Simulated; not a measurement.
# YAu2Si2, a composed functional: a self-consistent calculation at fixed positions

Program: an electronic-structure code (development build), plane waves with its own PAW datasets. The cell is a known structure type with other elements put in, then strained and with its atoms displaced. It was generated, and needn't be a real material.

## Input

Lengths are in Å, energies in eV and positions fractional. Keys for the starting density, mixing and convergence are left out.

```yaml
crystal:
  lattice:
    - [-0.072581, 4.177611, 0.002199]
    - [4.108783, -0.072581, 0.020912]
    - [1.992529, 2.049826, -4.92932]
  atoms:
    - { symbol: "Y", position: [0.008407, 0.001085, 0.994005] }
    - { symbol: Au, position: [0.759721, 0.259948, 0.498009] }
    - { symbol: Au, position: [0.249196, 0.745892, 0.504053] }
    - { symbol: Si, position: [0.380265, 0.376007, 0.245692] }
    - { symbol: Si, position: [0.630097, 0.618698, 0.74491] }
kpoints:
  mp_grid: { grid: [5, 5, 4], shift: [0.5, 0.0, 0.0] }
magnetization:
  spin_polarized: false
scf:
  occupations: { method: fermi_dirac }
  lower_state_search: "off"
hamiltonian:
  pseudopotentials: { kind: paw }
  xc:
    exchange: { pbe: { weight: 1.0, kappa: 1.062, mu: 0.2379 } }
    correlation: lyp
basis:
  ecutwfc: 420
```

## Result

- Free energy: -31489.1656 eV per cell, -6297.8331 eV per atom (its zero depends on the PAW datasets)
- Energy extrapolated to zero smearing: -31489.1464 eV per cell
- Valence electrons: 57
- k-points at the start of the run: 51
- Spin: not polarised

Electrons near each atom are the smooth valence density's integral over a sphere (radii in Å: Y 1.40, Au 1.40, Si 1.40). The spheres may overlap, only waves up to 11 Å⁻¹ are summed, and the values aren't ionic charges.

| Atom | Electrons |
|---|---|
| Y 1 | 8.92 |
| Au 2 | 18.35 |
| Au 3 | 18.35 |
| Si 4 | 3.90 |
| Si 5 | 4.00 |

Long-wave Fourier components of the smooth valence density, as its integral over the cell times exp(-iG·r), in electrons:

| h k l | d, Å | Re | Im |
|---|---|---|---|
| 0 0 1 | 4.941 | -23.3 | 0.51 |
| 1 0 0 | 3.848 | 4.94 | -0.30 |
| 1 0 1 | 3.845 | 3.64 | -0.08 |
| 0 1 0 | 3.806 | 2.73 | -0.07 |
| 0 1 1 | 3.779 | 4.77 | 0.07 |
| 1 -1 0 | 2.981 | -15.9 | -0.13 |
| 1 1 1 | 2.878 | -15.6 | 1.13 |
| 1 0 -1 | 2.588 | 4.17 | -0.43 |
| 1 0 2 | 2.584 | 5.12 | 0.13 |
| 0 1 -1 | 2.583 | 6.47 | -0.22 |
| 1 -1 1 | 2.560 | 24.3 | -0.35 |
| 0 1 2 | 2.557 | 4.99 | 0.36 |
| 1 -1 -1 | 2.545 | 24.0 | -0.41 |
| 1 1 0 | 2.496 | 23.4 | -1.15 |

This state isn't known to be the ground state.
